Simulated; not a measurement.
# IO3Rb, PBE: a self-consistent calculation at fixed positions

Program: an electronic-structure code (development build), plane waves with its own PAW datasets. The cell is a known structure type with other elements put in, at an estimated volume. It was generated, and needn't be a real material.

## Input

Lengths are in Å, energies in eV and positions fractional. Keys for the starting density, mixing and convergence are left out.

```yaml
crystal:
  lattice:
    - [3.230168, 1.864933, 2.691705]
    - [-3.230168, 1.864933, 2.691705]
    - [0.0, -3.729877, 2.691705]
  atoms:
    - { symbol: I, position: [0.5, 0.5, 0.5] }
    - { symbol: O, position: [0.5442, 0.1072, 0.5442] }
    - { symbol: O, position: [0.5442, 0.5442, 0.1072] }
    - { symbol: O, position: [0.1072, 0.5442, 0.5442] }
    - { symbol: Rb, position: [0.0093, 0.0093, 0.0093] }
kpoints:
  mp_grid: { grid: [4, 4, 4], shift: [0.5, 0.5, 0.5] }
magnetization:
  spin_polarized: false
scf:
  occupations: { method: gaussian, width: 0.1288 }
  lower_state_search: "off"
hamiltonian:
  pseudopotentials: { kind: paw }
  xc: pbe
basis:
  ecutwfc: 420
```

## Result

- Free energy: -12479.7570 eV per cell, -2495.9514 eV per atom (its zero depends on the PAW datasets)
- Energy extrapolated to zero smearing: -12479.7570 eV per cell
- Valence electrons: 44
- k-points at the start of the run: 10
- Spin: not polarised

Electrons near each atom are the smooth valence density's integral over a sphere (radii in Å: I 1.40, O 0.95, Rb 1.40). The spheres may overlap, only waves up to 11 Å⁻¹ are summed, and the values aren't ionic charges.

| Atom | Electrons |
|---|---|
| I 1 | 15.99 |
| O 2 | 5.70 |
| O 3 | 5.70 |
| O 4 | 5.70 |
| Rb 5 | 7.45 |

Long-wave Fourier components of the smooth valence density, as its integral over the cell times exp(-iG·r), in electrons:

| h k l | d, Å | Re | Im |
|---|---|---|---|
| 0 0 1 | 4.599 | -12.8 | -0.74 |
| 0 1 0 | 4.599 | -12.8 | -0.74 |
| 1 0 0 | 4.599 | -12.8 | -0.74 |
| 0 1 1 | 3.274 | 13.6 | 4.65 |
| 1 1 0 | 3.274 | 13.6 | 4.65 |
| 1 0 1 | 3.274 | 13.6 | 4.65 |
| 0 1 -1 | 3.230 | 11.0 | 0.00 |
| 1 -1 0 | 3.230 | 11.0 | 0.00 |
| 1 0 -1 | 3.230 | 11.0 | 0.00 |
| 1 1 1 | 2.692 | -1.31 | -12.3 |
| 1 1 -1 | 2.643 | 5.04 | -4.79 |
| 1 -1 1 | 2.643 | 5.04 | -4.79 |
| 1 -1 -1 | 2.643 | 5.04 | 4.79 |
| 0 0 2 | 2.299 | 17.1 | -7.74 |

This state isn't known to be the ground state.
